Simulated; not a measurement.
# Ga4Er2C4, PBE: a self-consistent calculation at fixed positions

Program: an electronic-structure code (development build), plane waves with its own PAW datasets. The cell is a known structure type with other elements put in, then strained and with its atoms displaced. It was generated, and needn't be a real material.

## Input

Lengths are in Å, energies in eV and positions fractional. Keys for the starting density, mixing and convergence are left out.

```yaml
crystal:
  lattice:
    - [6.125361, -0.007908, 0.082554]
    - [-0.007908, 6.018838, -0.026198]
    - [0.054281, -0.017226, 3.979795]
  atoms:
    - { symbol: Ga, position: [0.363928, 0.857929, 0.486903] }
    - { symbol: Ga, position: [0.130737, 0.355123, 0.485749] }
    - { symbol: Ga, position: [0.648198, 0.137906, 0.516899] }
    - { symbol: Ga, position: [0.859171, 0.644234, 0.502827] }
    - { symbol: Er, position: [0.004794, 0.005266, 0.008449] }
    - { symbol: Er, position: [0.504347, 0.504079, 0.99974] }
    - { symbol: C, position: [0.158686, 0.67788, 0.492208] }
    - { symbol: C, position: [0.335506, 0.157021, 0.516212] }
    - { symbol: C, position: [0.844556, 0.331024, 0.490674] }
    - { symbol: C, position: [0.653445, 0.84, 0.488785] }
kpoints:
  mp_grid: { grid: [3, 3, 5], shift: [0.0, 0.5, 0.5] }
magnetization:
  spin_polarized: false
scf:
  occupations: { method: fermi_dirac }
  lower_state_search: "off"
hamiltonian:
  pseudopotentials: { kind: paw }
  xc: pbe
basis:
  ecutwfc: 420
```

## Result

- Free energy: -40299.4150 eV per cell, -4029.9415 eV per atom (its zero depends on the PAW datasets)
- Energy extrapolated to zero smearing: -40298.8430 eV per cell
- Valence electrons: 112
- k-points at the start of the run: 23
- Spin: not polarised

Electrons near each atom are the smooth valence density's integral over a sphere (radii in Å: Ga 1.40, Er 1.40, C 1.06). The spheres may overlap, only waves up to 11 Å⁻¹ are summed, and the values aren't ionic charges.

| Atom | Electrons |
|---|---|
| Ga 1 | 13.90 |
| Ga 2 | 13.56 |
| Ga 3 | 13.67 |
| Ga 4 | 13.50 |
| Er 5 | 20.00 |
| Er 6 | 20.00 |
| C 7 | 4.20 |
| C 8 | 4.15 |
| C 9 | 4.31 |
| C 10 | 4.30 |

Long-wave Fourier components of the smooth valence density, as its integral over the cell times exp(-iG·r), in electrons:

| h k l | d, Å | Re | Im |
|---|---|---|---|
| 1 0 0 | 6.124 | 0.80 | 0.79 |
| 0 1 0 | 6.019 | 1.11 | 0.15 |
| 1 -1 0 | 4.298 | 13.9 | 1.18 |
| 1 1 0 | 4.287 | 14.5 | -3.26 |
| 0 0 1 | 3.979 | -19.8 | -1.62 |
| 1 0 1 | 3.378 | -2.47 | -2.43 |
| 0 1 -1 | 3.332 | -1.79 | -0.33 |
| 0 1 1 | 3.306 | 0.08 | -0.48 |
| 1 0 -1 | 3.296 | 1.06 | 0.82 |
| 2 0 0 | 3.062 | 18.8 | -1.68 |
| 0 2 0 | 3.009 | 16.2 | -1.69 |
| 1 -1 1 | 2.957 | 47.6 | -1.70 |
| 1 1 1 | 2.935 | 43.6 | -0.86 |
| 1 1 -1 | 2.898 | 46.8 | -0.42 |

This state isn't known to be the ground state.
